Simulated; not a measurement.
# Ta2O7SrLi2, PBE with spin-orbit coupling: a self-consistent calculation at fixed positions

Program: an electronic-structure code (development build), plane waves with its own PAW datasets. The cell is strained, with displaced atoms. It was generated, and needn't be a real material.

## Input

Lengths are in Å, energies in eV and positions fractional. Keys for the starting density, mixing and convergence are left out.

```yaml
crystal:
  lattice:
    - [0.000209, 3.86241, -0.000978]
    - [3.86789, 0.000209, 0.003246]
    - [1.926572, 1.933562, -8.895471]
  atoms:
    - { symbol: Ta, position: [0.367649, 0.363319, 0.229526] }
    - { symbol: Ta, position: [0.646258, 0.613271, 0.773839] }
    - { symbol: O, position: [0.277314, 0.294772, 0.43234] }
    - { symbol: O, position: [0.755766, 0.723077, 0.565316] }
    - { symbol: O, position: [0.622475, 0.098817, 0.786434] }
    - { symbol: O, position: [0.087754, 0.584518, 0.814173] }
    - { symbol: O, position: [0.423899, 0.879422, 0.189558] }
    - { symbol: O, position: [0.884447, 0.38518, 0.209353] }
    - { symbol: Sr, position: [0.991251, 0.996357, 0.005301] }
    - { symbol: O, position: [0.514723, 0.495769, 0.998144] }
    - { symbol: Li, position: [0.752233, 0.281641, 0.501803] }
    - { symbol: Li, position: [0.283359, 0.777404, 0.499213] }
kpoints:
  mp_grid: { grid: [5, 5, 2], shift: [0.0, 0.5, 0.5] }
magnetization:
  noncollinear: true
  spin_orbit: true
scf:
  occupations: { method: gaussian, width: 0.2704 }
hamiltonian:
  pseudopotentials: { kind: paw_fr }
  xc: pbe
basis:
  ecutwfc: 420
```

## Result

- Free energy: -27850.8977 eV per cell, -2320.9081 eV per atom (its zero depends on the PAW datasets)
- Energy extrapolated to zero smearing: -27850.8977 eV per cell
- Valence electrons: 84
- k-points at the start of the run: 25
- Spin: spinor wavefunctions, with every site's spin moment under 0.01 μB

Electrons near each atom are the smooth valence density's integral over a sphere (radii in Å: Ta 1.40, O 0.95, Sr 1.40, Li 1.40). The spheres may overlap, only waves up to 11 Å⁻¹ are summed, and the values aren't ionic charges.

| Atom | Electrons |
|---|---|
| Ta 1 | 12.39 |
| Ta 2 | 12.50 |
| O 3 | 5.84 |
| O 4 | 5.81 |
| O 5 | 5.86 |
| O 6 | 5.88 |
| O 7 | 5.85 |
| O 8 | 5.87 |
| Sr 9 | 8.17 |
| O 10 | 5.83 |
| Li 11 | 3.45 |
| Li 12 | 3.39 |

Long-wave Fourier components of the smooth valence density, as its integral over the cell times exp(-iG·r), in electrons:

| h k l | d, Å | Re | Im |
|---|---|---|---|
| 0 0 1 | 8.897 | 9.10 | -0.32 |
| 0 0 2 | 4.448 | -10.5 | 0.04 |
| 0 1 0 | 3.781 | -13.2 | -0.94 |
| 0 1 1 | 3.778 | -13.7 | 0.06 |
| 1 0 1 | 3.775 | -15.7 | 2.23 |
| 1 0 0 | 3.774 | -10.5 | 3.35 |
| 0 1 -1 | 3.242 | 13.6 | 1.03 |
| 1 0 2 | 3.237 | 12.8 | -0.47 |
| 0 1 2 | 3.237 | 12.6 | -1.01 |
| 1 0 -1 | 3.236 | 14.6 | -1.06 |
| 0 0 3 | 2.966 | -16.9 | -0.11 |
| 1 1 1 | 2.733 | 7.72 | -0.99 |
| 1 -1 0 | 2.733 | 7.93 | -0.53 |
| 0 1 -2 | 2.621 | 1.86 | 4.42 |

This state isn't known to be the ground state.
